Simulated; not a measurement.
# K3Ag2As4, a composed functional: a self-consistent calculation at fixed positions

Program: an electronic-structure code (development build), plane waves with its own PAW datasets. The cell is a known structure type with other elements put in, at an estimated volume. It was generated, and needn't be a real material.

## Input

Lengths are in Å, energies in eV and positions fractional. Keys for the starting density, mixing and convergence are left out.

```yaml
crystal:
  lattice:
    - [0.0, 4.572556, 0.0]
    - [8.479513, -2.286278, 0.0]
    - [2.75184, 0.0, -6.705668]
  atoms:
    - { symbol: K, position: [0.14204, 0.28408, 0.42266] }
    - { symbol: K, position: [0.85796, 0.71592, 0.57734] }
    - { symbol: K, position: [0.0, 0.0, 0.0] }
    - { symbol: Ag, position: [0.33048, 0.66096, 0.97133] }
    - { symbol: Ag, position: [0.66952, 0.33904, 0.02867] }
    - { symbol: As, position: [0.20742, 0.41484, 0.80824] }
    - { symbol: As, position: [0.79258, 0.58516, 0.19176] }
    - { symbol: As, position: [0.49436, 0.98872, 0.67463] }
    - { symbol: As, position: [0.50564, 0.01128, 0.32537] }
kpoints:
  mp_grid: { grid: [4, 3, 3], shift: [0.0, 0.0, 0.0] }
magnetization:
  spin_polarized: false
scf:
  occupations: { method: fermi_dirac }
  lower_state_search: "off"
hamiltonian:
  pseudopotentials: { kind: paw }
  xc: { exchange: r2scan, correlation: pbesol }
basis:
  ecutwfc: 500
```

## Result

- Free energy: -39344.3332 eV per cell, -4371.5926 eV per atom (its zero depends on the PAW datasets)
- Energy extrapolated to zero smearing: -39344.2358 eV per cell
- Valence electrons: 125
- k-points at the start of the run: 19
- Spin: not polarised

Electrons near each atom are the smooth valence density's integral over a sphere (radii in Å: K 1.40, Ag 1.40, As 1.40). The spheres may overlap, only waves up to 11 Å⁻¹ are summed, and the values aren't ionic charges.

| Atom | Electrons |
|---|---|
| K 1 | 7.85 |
| K 2 | 7.85 |
| K 3 | 7.88 |
| Ag 4 | 17.97 |
| Ag 5 | 17.97 |
| As 6 | 13.88 |
| As 7 | 13.88 |
| As 8 | 13.91 |
| As 9 | 13.91 |

Long-wave Fourier components of the smooth valence density, as its integral over the cell times exp(-iG·r), in electrons:

| h k l | d, Å | Re | Im |
|---|---|---|---|
| 0 1 0 | 7.845 | -10.5 | 0.00 |
| 0 0 1 | 6.706 | 25.5 | 0.00 |
| 0 1 1 | 6.448 | -29.2 | 0.00 |
| 1 0 0 | 4.390 | -18.1 | 0.00 |
| 1 -1 0 | 4.390 | -18.1 | 0.00 |
| 0 1 -1 | 4.347 | -25.2 | 0.00 |
| 0 2 1 | 4.139 | -18.5 | 0.00 |
| 0 2 0 | 3.922 | 16.3 | 0.00 |
| 1 0 1 | 3.866 | 20.0 | 0.00 |
| 1 -1 -1 | 3.866 | 20.0 | 0.00 |
| 0 1 2 | 3.619 | 1.63 | 0.00 |
| 1 0 -1 | 3.506 | -22.5 | 0.00 |
| 1 -1 1 | 3.506 | -22.5 | 0.00 |
| 1 1 0 | 3.442 | -14.2 | 0.00 |

This state isn't known to be the ground state.
